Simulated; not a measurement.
# Ti2O4V2, r2SCAN: a self-consistent calculation at fixed positions

Program: an electronic-structure code (development build), plane waves with its own PAW datasets. The cell is a known structure type with other elements put in, at an estimated volume. It was generated, and needn't be a real material.

## Input

Lengths are in Å, energies in eV and positions fractional. Keys for the starting density, mixing and convergence are left out.

```yaml
crystal:
  lattice:
    - [1.47936355, 2.56233024, 0.0]
    - [-1.47936355, 2.56233024, 0.0]
    - [0.0, 0.0, 11.24228049]
  atoms:
    - { symbol: Ti, position: [0.3333, 0.3334, 0.25] }
    - { symbol: Ti, position: [0.6666, 0.6667, 0.75] }
    - { symbol: O, position: [0.3333, 0.3334, 0.0882] }
    - { symbol: O, position: [0.6666, 0.6667, 0.5882] }
    - { symbol: O, position: [0.3333, 0.3334, 0.4118] }
    - { symbol: O, position: [0.6667, 0.6667, 0.9118] }
    - { symbol: V, position: [0.0, 0.0, 0.0] }
    - { symbol: V, position: [0.0, 0.0, 0.5] }
kpoints:
  mp_grid: { grid: [7, 7, 2], shift: [0.0, 0.0, 0.0] }
magnetization:
  spin_polarized: true
scf:
  occupations: { method: fermi_dirac, width: 0.0432 }
hamiltonian:
  pseudopotentials: { kind: paw }
  xc: r2scan
basis:
  ecutwfc: 500
```

## Result

- Free energy: -13123.7293 eV per cell, -1640.4662 eV per atom (its zero depends on the PAW datasets)
- Energy extrapolated to zero smearing: -13123.7187 eV per cell
- Valence electrons: 74
- k-points at the start of the run: 50
- Spin: collinear
- Total spin moment of the cell: about 5.9 μB

Electrons near each atom are the smooth valence density's integral over a sphere (radii in Å: Ti 1.40, O 0.95, V 1.40). The spheres may overlap, only waves up to 11 Å⁻¹ are summed, and the values aren't ionic charges. The spin moments are the program's own, from other spheres that don't overlap.

| Atom | Electrons | Spin moment, μB |
|---|---|---|
| Ti 1 | 11.78 | 0.33 |
| Ti 2 | 11.78 | 0.33 |
| O 3 | 5.94 | 0.02 |
| O 4 | 5.94 | 0.02 |
| O 5 | 5.94 | 0.02 |
| O 6 | 5.94 | 0.02 |
| V 7 | 13.22 | 1.70 |
| V 8 | 13.22 | 1.70 |

Long-wave Fourier components of the smooth valence density, as its integral over the cell times exp(-iG·r), in electrons:

| h k l | d, Å | Re | Im |
|---|---|---|---|
| 0 0 2 | 5.621 | 11.9 | 0.00 |
| 0 0 4 | 2.811 | 19.7 | 0.00 |
| 0 1 0 | 2.562 | 0.47 | 0.00 |
| 1 0 0 | 2.562 | 0.47 | 0.00 |
| 1 1 0 | 2.562 | 0.48 | 0.00 |
| 0 1 1 | 2.498 | -17.9 | 0.01 |
| 0 1 -1 | 2.498 | 17.9 | -0.01 |
| 1 0 1 | 2.498 | -17.9 | 0.00 |
| 1 0 -1 | 2.498 | 17.9 | 0.01 |
| 1 1 1 | 2.498 | 17.9 | 0.00 |
| 1 1 -1 | 2.498 | -17.9 | 0.00 |
| 0 1 2 | 2.332 | 16.0 | 0.00 |
| 0 1 -2 | 2.332 | 16.0 | 0.00 |
| 1 0 2 | 2.332 | 16.0 | 0.00 |

This state isn't known to be the ground state.
